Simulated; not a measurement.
# KAlF2O8, PBE: a self-consistent calculation at fixed positions

Program: an electronic-structure code (development build), plane waves with its own PAW datasets. The cell is a known structure type with other elements put in, then strained and with its atoms displaced. It was generated, and needn't be a real material.

## Input

Lengths are in Å, energies in eV and positions fractional. Keys for the starting density, mixing and convergence are left out.

```yaml
crystal:
  lattice:
    - [4.436591, 0.022206, 0.031418]
    - [-2.199064, 3.798309, -0.025226]
    - [0.053142, -0.018589, 7.812643]
  atoms:
    - { symbol: K, position: [0.008981, 0.982744, 0.970588] }
    - { symbol: Al, position: [0.98806, 0.96263, 0.496589] }
    - { symbol: F, position: [0.343701, 0.671467, 0.225847] }
    - { symbol: F, position: [0.674509, 0.341178, 0.806084] }
    - { symbol: O, position: [0.314363, 0.683646, 0.005318] }
    - { symbol: O, position: [0.662617, 0.345616, 0.989133] }
    - { symbol: O, position: [0.316301, 0.329986, 0.297595] }
    - { symbol: O, position: [0.604882, 0.923035, 0.304413] }
    - { symbol: O, position: [0.028035, 0.657447, 0.319082] }
    - { symbol: O, position: [0.319503, 0.30876, 0.708255] }
    - { symbol: O, position: [0.956697, 0.66195, 0.65989] }
    - { symbol: O, position: [0.706118, 0.063141, 0.671654] }
kpoints:
  mp_grid: { grid: [5, 5, 3], shift: [0.0, 0.0, 0.0] }
magnetization:
  spin_polarized: false
scf:
  occupations: { method: fermi_dirac }
  lower_state_search: "off"
hamiltonian:
  pseudopotentials: { kind: paw }
  xc: pbe
basis:
  ecutwfc: 420
```

## Result

- Free energy: -8191.7454 eV per cell, -682.6454 eV per atom (its zero depends on the PAW datasets)
- Energy extrapolated to zero smearing: -8191.5824 eV per cell
- Valence electrons: 74
- k-points at the start of the run: 38
- Spin: not polarised

Electrons near each atom are the smooth valence density's integral over a sphere (radii in Å: K 1.40, Al 1.40, F 0.96, O 0.95). The spheres may overlap, only waves up to 11 Å⁻¹ are summed, and the values aren't ionic charges.

| Atom | Electrons |
|---|---|
| K 1 | 8.04 |
| Al 2 | 2.63 |
| F 3 | 7.00 |
| F 4 | 6.73 |
| O 5 | 5.34 |
| O 6 | 5.48 |
| O 7 | 5.45 |
| O 8 | 5.84 |
| O 9 | 5.51 |
| O 10 | 5.31 |
| O 11 | 5.46 |
| O 12 | 5.38 |

Long-wave Fourier components of the smooth valence density, as its integral over the cell times exp(-iG·r), in electrons:

| h k l | d, Å | Re | Im |
|---|---|---|---|
| 0 0 1 | 7.812 | 7.16 | 0.74 |
| 0 0 2 | 3.906 | -13.4 | 3.12 |
| 1 0 0 | 3.850 | -2.72 | -1.04 |
| 1 -1 0 | 3.817 | -3.91 | -1.96 |
| 0 1 0 | 3.809 | -4.12 | 1.33 |
| 1 0 1 | 3.467 | -14.4 | 2.57 |
| 1 -1 1 | 3.449 | 11.7 | 0.28 |
| 1 0 -1 | 3.441 | 10.1 | -4.22 |
| 0 1 -1 | 3.431 | -13.9 | -2.67 |
| 0 1 1 | 3.417 | 12.2 | 0.07 |
| 1 -1 -1 | 3.410 | -11.6 | -3.77 |
| 1 0 2 | 2.755 | 5.51 | 1.16 |
| 1 -1 2 | 2.750 | 5.68 | -2.36 |
| 0 1 -2 | 2.734 | 2.35 | 2.70 |

This state isn't known to be the ground state.
